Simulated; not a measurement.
# Si4O8, a composed functional: a self-consistent calculation at fixed positions

Program: an electronic-structure code (development build), plane waves with its own PAW datasets. The cell matches entry 9009687 of the Crystallography Open Database, at 0.984 times its volume per atom.

## Input

Lengths are in Å, energies in eV and positions fractional. Keys for the starting density, mixing and convergence are left out.

```yaml
crystal:
  lattice:
    - [4.96122073, 0.0, 0.0]
    - [0.0, 4.96122073, 0.0]
    - [0.0, 0.0, 6.93269847]
  atoms:
    - { symbol: Si, position: [0.2949, 0.2949, 0.0] }
    - { symbol: Si, position: [0.2051, 0.7949, 0.25] }
    - { symbol: Si, position: [0.7051, 0.7051, 0.5] }
    - { symbol: Si, position: [0.7949, 0.2051, 0.75] }
    - { symbol: O, position: [0.2416, 0.0968, 0.1747] }
    - { symbol: O, position: [0.4032, 0.7416, 0.4247] }
    - { symbol: O, position: [0.7584, 0.9032, 0.6747] }
    - { symbol: O, position: [0.5968, 0.2584, 0.9247] }
    - { symbol: O, position: [0.7416, 0.4032, 0.5753] }
    - { symbol: O, position: [0.9032, 0.7584, 0.3253] }
    - { symbol: O, position: [0.2584, 0.5968, 0.0753] }
    - { symbol: O, position: [0.0968, 0.2416, 0.8253] }
kpoints:
  mp_grid: { grid: [4, 4, 3], shift: [0.5, 0.5, 0.5] }
magnetization:
  spin_polarized: false
scf:
  occupations: { method: fermi_dirac }
hamiltonian:
  pseudopotentials: { kind: paw }
  xc:
    exchange: { pbe: { weight: 1.0, kappa: 1.175, mu: 0.1166 } }
    correlation: { pbe: 1.0 }
basis:
  ecutwfc: 420
```

## Result

- Free energy: -6962.1306 eV per cell, -580.1775 eV per atom (its zero depends on the PAW datasets)
- Energy extrapolated to zero smearing: -6962.1306 eV per cell
- Valence electrons: 64
- k-points at the start of the run: 6
- Spin: not polarised

Electrons near each atom are the smooth valence density's integral over a sphere (radii in Å: Si 1.40, O 0.95). The spheres may overlap, only waves up to 11 Å⁻¹ are summed, and the values aren't ionic charges.

| Atom | Electrons |
|---|---|
| Si 1 | 7.88 |
| Si 2 | 7.88 |
| Si 3 | 7.88 |
| Si 4 | 7.88 |
| O 5 | 6.02 |
| O 6 | 6.02 |
| O 7 | 6.02 |
| O 8 | 6.02 |
| O 9 | 6.02 |
| O 10 | 6.02 |
| O 11 | 6.02 |
| O 12 | 6.02 |

Long-wave Fourier components of the smooth valence density, as its integral over the cell times exp(-iG·r), in electrons:

| h k l | d, Å | Re | Im |
|---|---|---|---|
| 0 1 1 | 4.035 | 14.6 | -14.6 |
| 0 1 -1 | 4.035 | -14.6 | -14.6 |
| 1 0 1 | 4.035 | -14.6 | -14.6 |
| 1 0 -1 | 4.035 | 14.6 | -14.6 |
| 1 1 0 | 3.508 | 2.07 | 0.00 |
| 1 -1 0 | 3.508 | 2.07 | 0.00 |
| 1 1 1 | 3.130 | 0.00 | 6.89 |
| 1 1 -1 | 3.130 | 0.00 | 6.89 |
| 1 -1 1 | 3.130 | -6.89 | 0.00 |
| 1 -1 -1 | 3.130 | 6.89 | 0.00 |
| 0 1 2 | 2.841 | -9.83 | 0.00 |
| 0 1 -2 | 2.841 | -9.83 | 0.00 |
| 1 0 2 | 2.841 | -9.83 | 0.00 |
| 1 0 -2 | 2.841 | -9.83 | 0.00 |

This state isn't known to be the ground state.
